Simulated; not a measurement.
# K2La2O4, a composed functional: a self-consistent calculation at fixed positions

Program: an electronic-structure code (development build), plane waves with its own PAW datasets. The cell is a slab in vacuum. It was generated, and needn't be a real material.

## Input

Lengths are in Å, energies in eV and positions fractional. Keys for the starting density, mixing and convergence are left out.

```yaml
crystal:
  lattice:
    - [3.687938, 0.0, 0.0]
    - [-1.844178, -6.302573, 0.0]
    - [0.0, 0.0, 22.48356789]
  atoms:
    - { symbol: K, position: [0.798255, 0.022819, 0.41259522] }
    - { symbol: K, position: [0.392153, 0.120655, 0.55008335] }
    - { symbol: La, position: [0.124437, 0.580065, 0.48547221] }
    - { symbol: La, position: [0.615171, 0.663354, 0.62194612] }
    - { symbol: O, position: [0.172172, 0.72918, 0.37805388] }
    - { symbol: O, position: [0.708226, 0.819712, 0.51359292] }
    - { symbol: O, position: [0.506053, 0.328888, 0.43808634] }
    - { symbol: O, position: [0.996969, 0.424811, 0.5833651] }
kpoints:
  mp_grid: { grid: [5, 3, 1], shift: [0.0, 0.0, 0.0] }
magnetization:
  spin_polarized: false
scf:
  occupations: { method: fermi_dirac }
  lower_state_search: "off"
hamiltonian:
  pseudopotentials: { kind: paw }
  xc: { exchange: { b88: 0.34, rpbe: 0.66 }, correlation: lda }
efield:
  axis: 3
  dipole_correction: true
basis:
  ecutwfc: 420
```

## Result

- Free energy: -18095.8613 eV per cell, -2261.9827 eV per atom (its zero depends on the PAW datasets)
- Energy extrapolated to zero smearing: -18095.6829 eV per cell
- Valence electrons: 64
- k-points at the start of the run: 8
- Spin: not polarised

Electrons near each atom are the smooth valence density's integral over a sphere (radii in Å: K 1.40, La 1.40, O 0.95). The spheres may overlap, only waves up to 11 Å⁻¹ are summed, and the values aren't ionic charges.

| Atom | Electrons |
|---|---|
| K 1 | 7.90 |
| K 2 | 7.91 |
| La 3 | 8.25 |
| La 4 | 8.19 |
| O 5 | 5.34 |
| O 6 | 5.65 |
| O 7 | 5.50 |
| O 8 | 5.64 |

Long-wave Fourier components of the smooth valence density, as the integral over the cell of the density times exp(-iG·r), in electrons:

| h k l | d, Å | Re | Im |
|---|---|---|---|
| 0 0 1 | 22.484 | -55.4 | 1.53 |
| 0 0 2 | 11.242 | 34.2 | -1.52 |
| 0 0 3 | 7.495 | -10.8 | 0.34 |
| 0 1 0 | 6.303 | -4.88 | 8.09 |
| 0 1 1 | 6.069 | 3.27 | -10.6 |
| 0 1 -1 | 6.069 | 4.39 | -0.33 |
| 0 0 4 | 5.621 | -5.55 | 0.41 |
| 0 1 2 | 5.497 | -0.94 | 7.05 |
| 0 1 -2 | 5.497 | -1.93 | -7.55 |
| 0 1 3 | 4.824 | -0.65 | -1.08 |
| 0 1 -3 | 4.824 | -0.63 | 9.43 |
| 0 0 5 | 4.497 | 11.3 | 0.27 |
| 0 1 4 | 4.195 | 0.92 | -2.88 |
| 0 1 -4 | 4.195 | 1.26 | -2.71 |

This state isn't known to be the ground state.
